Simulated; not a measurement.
# Fe4O8H4, PBE: a self-consistent calculation at fixed positions

Program: an electronic-structure code (development build), plane waves with its own PAW datasets. The cell is strained, with displaced atoms. It was generated, and needn't be a real material.

## Input

Lengths are in Å, energies in eV and positions fractional. Keys for the starting density, mixing and convergence are left out.

```yaml
crystal:
  lattice:
    - [10.10884, -0.007172, -0.048103]
    - [-0.002176, 3.057542, -0.00841]
    - [-0.022244, -0.012815, 4.615552]
  atoms:
    - { symbol: Fe, position: [0.853385, 0.255369, 0.04424] }
    - { symbol: Fe, position: [0.647196, 0.73118, 0.558703] }
    - { symbol: Fe, position: [0.349638, 0.243049, 0.460017] }
    - { symbol: Fe, position: [0.147332, 0.745294, 0.946582] }
    - { symbol: O, position: [0.203925, 0.247096, 0.716206] }
    - { symbol: O, position: [0.298162, 0.752125, 0.195954] }
    - { symbol: O, position: [0.703375, 0.242088, 0.79525] }
    - { symbol: O, position: [0.795144, 0.756671, 0.293843] }
    - { symbol: O, position: [0.052077, 0.259127, 0.205896] }
    - { symbol: O, position: [0.452695, 0.755439, 0.710495] }
    - { symbol: O, position: [0.549096, 0.25219, 0.291281] }
    - { symbol: O, position: [0.947931, 0.745918, 0.784094] }
    - { symbol: H, position: [0.079112, 0.226642, 0.409939] }
    - { symbol: H, position: [0.417155, 0.725995, 0.913392] }
    - { symbol: H, position: [0.580633, 0.256554, 0.08747] }
    - { symbol: H, position: [0.915657, 0.773463, 0.598757] }
kpoints:
  mp_grid: { grid: [2, 6, 4], shift: [0.5, 0.5, 0.5] }
magnetization:
  spin_polarized: false
scf:
  occupations: { method: cold, width: 0.0122 }
  lower_state_search: "off"
hamiltonian:
  pseudopotentials: { kind: paw }
  xc: pbe
basis:
  ecutwfc: 420
```

## Result

- Free energy: -22519.8318 eV per cell, -1407.4895 eV per atom (its zero depends on the PAW datasets)
- Energy extrapolated to zero smearing: -22519.8318 eV per cell
- Valence electrons: 116
- k-points at the start of the run: 24
- Spin: not polarised

Electrons near each atom are the smooth valence density's integral over a sphere (radii in Å: Fe 1.40, O 0.95, H 0.66). The spheres may overlap, only waves up to 11 Å⁻¹ are summed, and the values aren't ionic charges.

| Atom | Electrons |
|---|---|
| Fe 1 | 15.89 |
| Fe 2 | 15.93 |
| Fe 3 | 15.83 |
| Fe 4 | 16.01 |
| O 5 | 5.62 |
| O 6 | 5.59 |
| O 7 | 5.62 |
| O 8 | 5.58 |
| O 9 | 5.79 |
| O 10 | 5.77 |
| O 11 | 5.77 |
| O 12 | 5.85 |
| H 13 | 1.01 |
| H 14 | 0.95 |
| H 15 | 0.98 |
| H 16 | 1.20 |

Long-wave Fourier components of the smooth valence density, as its integral over the cell times exp(-iG·r), in electrons:

| h k l | d, Å | Re | Im |
|---|---|---|---|
| 1 0 0 | 10.108 | 0.06 | -0.11 |
| 2 0 0 | 5.054 | -14.7 | -0.14 |
| 0 0 1 | 4.615 | 0.71 | 2.51 |
| 1 0 -1 | 4.214 | 31.3 | 0.32 |
| 1 0 1 | 4.183 | 30.9 | -0.39 |
| 2 0 -1 | 3.425 | -12.2 | 0.34 |
| 2 0 1 | 3.392 | 11.9 | -0.65 |
| 3 0 0 | 3.369 | -0.09 | 0.78 |
| 0 1 0 | 3.058 | -1.25 | -0.03 |
| 1 -1 0 | 2.928 | 0.16 | -1.00 |
| 1 1 0 | 2.925 | -0.47 | -1.45 |
| 3 0 -1 | 2.734 | -31.8 | -0.54 |
| 3 0 1 | 2.709 | -32.8 | 0.08 |
| 2 -1 0 | 2.618 | -20.2 | 1.32 |

This state isn't known to be the ground state.
